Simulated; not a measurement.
# Ta2Sb2, PBEsol with spin-orbit coupling: a self-consistent calculation at fixed positions

Program: an electronic-structure code (development build), plane waves with its own PAW datasets. The cell is a known structure type with other elements put in, at an estimated volume. It was generated, and needn't be a real material.

## Input

Lengths are in Å, energies in eV and positions fractional. Keys for the starting density, mixing and convergence are left out.

```yaml
crystal:
  lattice:
    - [0.0, 3.701749, 0.0]
    - [3.701749, 0.0, 0.0]
    - [1.850875, 1.850875, -6.330769]
  atoms:
    - { symbol: Ta, position: [0.0, 0.0, 0.0] }
    - { symbol: Ta, position: [0.75, 0.25, 0.5] }
    - { symbol: Sb, position: [0.5, 0.5, 0.0] }
    - { symbol: Sb, position: [0.25, 0.75, 0.5] }
kpoints:
  mp_grid: { grid: [5, 5, 3], shift: [0.0, 0.0, 0.5] }
magnetization:
  noncollinear: true
  spin_orbit: true
scf:
  occupations: { method: fermi_dirac }
hamiltonian:
  pseudopotentials: { kind: paw_fr }
  xc: pbesol
basis:
  ecutwfc: 420
```

## Result

- Free energy: -32474.9992 eV per cell, -8118.7498 eV per atom (its zero depends on the PAW datasets)
- Energy extrapolated to zero smearing: -32474.9662 eV per cell
- Valence electrons: 56
- k-points at the start of the run: 24
- Spin: spinor wavefunctions, with every site's spin moment under 0.01 μB

Electrons near each atom are the smooth valence density's integral over a sphere (radii in Å: Ta 1.40, Sb 1.40). The spheres may overlap, only waves up to 11 Å⁻¹ are summed, and the values aren't ionic charges.

| Atom | Electrons |
|---|---|
| Ta 1 | 11.29 |
| Ta 2 | 11.29 |
| Sb 3 | 13.51 |
| Sb 4 | 13.51 |

Long-wave Fourier components of the smooth valence density, as its integral over the cell times exp(-iG·r), in electrons:

| h k l | d, Å | Re | Im |
|---|---|---|---|
| 0 1 1 | 3.553 | -2.24 | -2.24 |
| 1 0 0 | 3.553 | -2.24 | -2.24 |
| 1 0 1 | 3.553 | -2.24 | 2.24 |
| 0 1 0 | 3.553 | -2.24 | 2.24 |
| 0 0 2 | 3.165 | 32.5 | 0.00 |
| 0 1 2 | 2.783 | -2.39 | 2.39 |
| 1 0 -1 | 2.783 | -2.39 | 2.39 |
| 0 1 -1 | 2.783 | -2.39 | -2.39 |
| 1 0 2 | 2.783 | -2.39 | -2.39 |
| 1 1 0 | 2.419 | 24.1 | 0.00 |
| 1 1 2 | 2.419 | 24.1 | 0.00 |
| 1 -1 1 | 2.419 | 24.1 | 0.00 |
| 1 -1 -1 | 2.419 | 24.1 | 0.00 |
| 0 1 -2 | 2.090 | -2.43 | 2.43 |

This state isn't known to be the ground state.
